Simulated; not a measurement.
# Rb2Pt3S4, a composed functional: a self-consistent calculation at fixed positions

Program: an electronic-structure code (development build), plane waves with its own PAW datasets. The cell is strained, with displaced atoms. It was generated, and needn't be a real material.

## Input

Lengths are in Å, energies in eV and positions fractional. Keys for the starting density, mixing and convergence are left out.

```yaml
crystal:
  lattice:
    - [-3.178627, 5.421954, -0.01588]
    - [3.215575, 0.002297, 6.530656]
    - [3.3689, 5.534116, -0.071793]
  atoms:
    - { symbol: Rb, position: [0.34942, 0.712907, 0.675015] }
    - { symbol: Rb, position: [0.630041, 0.3451, 0.339495] }
    - { symbol: Pt, position: [0.994147, 0.003277, 0.992372] }
    - { symbol: S, position: [0.26674, 0.239587, 0.041983] }
    - { symbol: S, position: [0.903333, 0.186026, 0.724895] }
    - { symbol: S, position: [0.710735, 0.775022, 0.926551] }
    - { symbol: S, position: [0.02693, 0.746239, 0.322062] }
    - { symbol: Pt, position: [0.998523, 0.003552, 0.512365] }
    - { symbol: Pt, position: [0.506039, 0.013164, 0.989444] }
kpoints:
  mp_grid: { grid: [4, 3, 4], shift: [0.5, 0.5, 0.0] }
magnetization:
  spin_polarized: false
scf:
  occupations: { method: fermi_dirac, width: 0.0593 }
  lower_state_search: "off"
hamiltonian:
  pseudopotentials: { kind: paw }
  xc:
    exchange: { pbe: { weight: 1.0, kappa: 1.112, mu: 0.1318 } }
    correlation: lyp
basis:
  ecutwfc: 420
```

## Result

- Free energy: -47093.6274 eV per cell, -5232.6253 eV per atom (its zero depends on the PAW datasets)
- Energy extrapolated to zero smearing: -47093.6274 eV per cell
- Valence electrons: 96
- k-points at the start of the run: 24
- Spin: not polarised

Electrons near each atom are the smooth valence density's integral over a sphere (radii in Å: Rb 1.40, Pt 1.40, S 1.32). The spheres may overlap, only waves up to 11 Å⁻¹ are summed, and the values aren't ionic charges.

| Atom | Electrons |
|---|---|
| Rb 1 | 7.44 |
| Rb 2 | 7.44 |
| Pt 3 | 17.09 |
| S 4 | 5.38 |
| S 5 | 6.14 |
| S 6 | 5.51 |
| S 7 | 5.29 |
| Pt 8 | 17.31 |
| Pt 9 | 17.27 |

Long-wave Fourier components of the smooth valence density, as its integral over the cell times exp(-iG·r), in electrons:

| h k l | d, Å | Re | Im |
|---|---|---|---|
| 0 1 0 | 6.557 | 45.3 | -0.53 |
| 1 0 1 | 5.475 | -12.7 | 0.81 |
| 0 0 1 | 5.275 | 14.3 | 4.41 |
| 0 1 1 | 5.187 | 13.2 | 3.80 |
| 1 0 0 | 5.111 | 13.3 | 2.38 |
| 1 -1 0 | 5.087 | 16.0 | 0.14 |
| 1 -1 1 | 4.236 | -20.6 | 1.67 |
| 1 1 1 | 4.170 | -18.3 | 3.90 |
| 0 1 -1 | 3.509 | 18.7 | -7.48 |
| 1 1 0 | 3.441 | 18.2 | 1.74 |
| 0 2 1 | 3.432 | 18.2 | -2.29 |
| 1 -2 0 | 3.420 | 17.0 | 5.81 |
| 0 2 0 | 3.279 | 18.2 | -2.55 |
| 1 -1 -1 | 3.272 | 8.89 | 2.77 |

This state isn't known to be the ground state.
